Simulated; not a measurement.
# IrS6Sm3, r2SCAN: a self-consistent calculation at fixed positions

Program: an electronic-structure code (development build), plane waves with its own PAW datasets. The cell is a known structure type with other elements put in, then strained and with its atoms displaced. It was generated, and needn't be a real material.

## Input

Lengths are in Å, energies in eV and positions fractional. Keys for the starting density, mixing and convergence are left out.

```yaml
crystal:
  lattice:
    - [4.293066, 0.065239, 0.065062]
    - [0.00551, 6.46785, -0.039713]
    - [-1.712502, -0.233102, 8.11501]
  atoms:
    - { symbol: Ir, position: [0.005707, 0.01183, 0.997266] }
    - { symbol: S, position: [0.147521, 0.782944, 0.844728] }
    - { symbol: S, position: [0.872637, 0.226117, 0.210616] }
    - { symbol: S, position: [0.179374, 0.295602, 0.880687] }
    - { symbol: S, position: [0.835832, 0.736153, 0.120075] }
    - { symbol: Sm, position: [0.985401, 0.000492, 0.500777] }
    - { symbol: Sm, position: [0.417824, 0.444521, 0.246005] }
    - { symbol: Sm, position: [0.648146, 0.520363, 0.779335] }
    - { symbol: S, position: [0.471359, 0.679043, 0.479898] }
    - { symbol: S, position: [0.52785, 0.244701, 0.580828] }
kpoints:
  mp_grid: { grid: [4, 3, 3], shift: [0.0, 0.5, 0.5] }
magnetization:
  spin_polarized: false
scf:
  occupations: { method: fermi_dirac, width: 0.0261 }
  lower_state_search: standard
hamiltonian:
  pseudopotentials: { kind: paw }
  xc: r2scan
basis:
  ecutwfc: 500
```

## Result

- Free energy: -42155.8117 eV per cell, -4215.5812 eV per atom (its zero depends on the PAW datasets)
- Energy extrapolated to zero smearing: -42155.7853 eV per cell
- Valence electrons: 101
- k-points at the start of the run: 19
- Spin: not polarised

Electrons near each atom are the smooth valence density's integral over a sphere (radii in Å: Ir 1.40, S 1.32, Sm 1.40). The spheres may overlap, only waves up to 11 Å⁻¹ are summed, and the values aren't ionic charges.

| Atom | Electrons |
|---|---|
| Ir 1 | 16.32 |
| S 2 | 5.71 |
| S 3 | 5.61 |
| S 4 | 5.47 |
| S 5 | 5.40 |
| Sm 6 | 13.60 |
| Sm 7 | 13.84 |
| Sm 8 | 13.86 |
| S 9 | 5.52 |
| S 10 | 5.56 |

Long-wave Fourier components of the smooth valence density, as its integral over the cell times exp(-iG·r), in electrons:

| h k l | d, Å | Re | Im |
|---|---|---|---|
| 0 0 1 | 8.139 | 6.48 | 1.26 |
| 0 1 0 | 6.464 | 0.19 | -4.41 |
| 0 1 -1 | 5.142 | 5.26 | 0.90 |
| 0 1 1 | 4.985 | -4.56 | 0.29 |
| 1 0 0 | 4.214 | 8.21 | 3.58 |
| 1 0 -1 | 4.074 | 16.6 | -2.09 |
| 0 0 2 | 4.069 | 3.73 | 3.13 |
| 1 1 0 | 3.546 | 34.4 | -0.50 |
| 1 -1 0 | 3.515 | 38.7 | -3.69 |
| 0 1 -2 | 3.494 | 39.7 | 7.67 |
| 1 1 -1 | 3.487 | -14.5 | -0.95 |
| 1 0 1 | 3.480 | 5.58 | 0.11 |
| 1 -1 -1 | 3.408 | -7.57 | 0.46 |
| 0 1 2 | 3.395 | 34.4 | 0.62 |

This state isn't known to be the ground state.
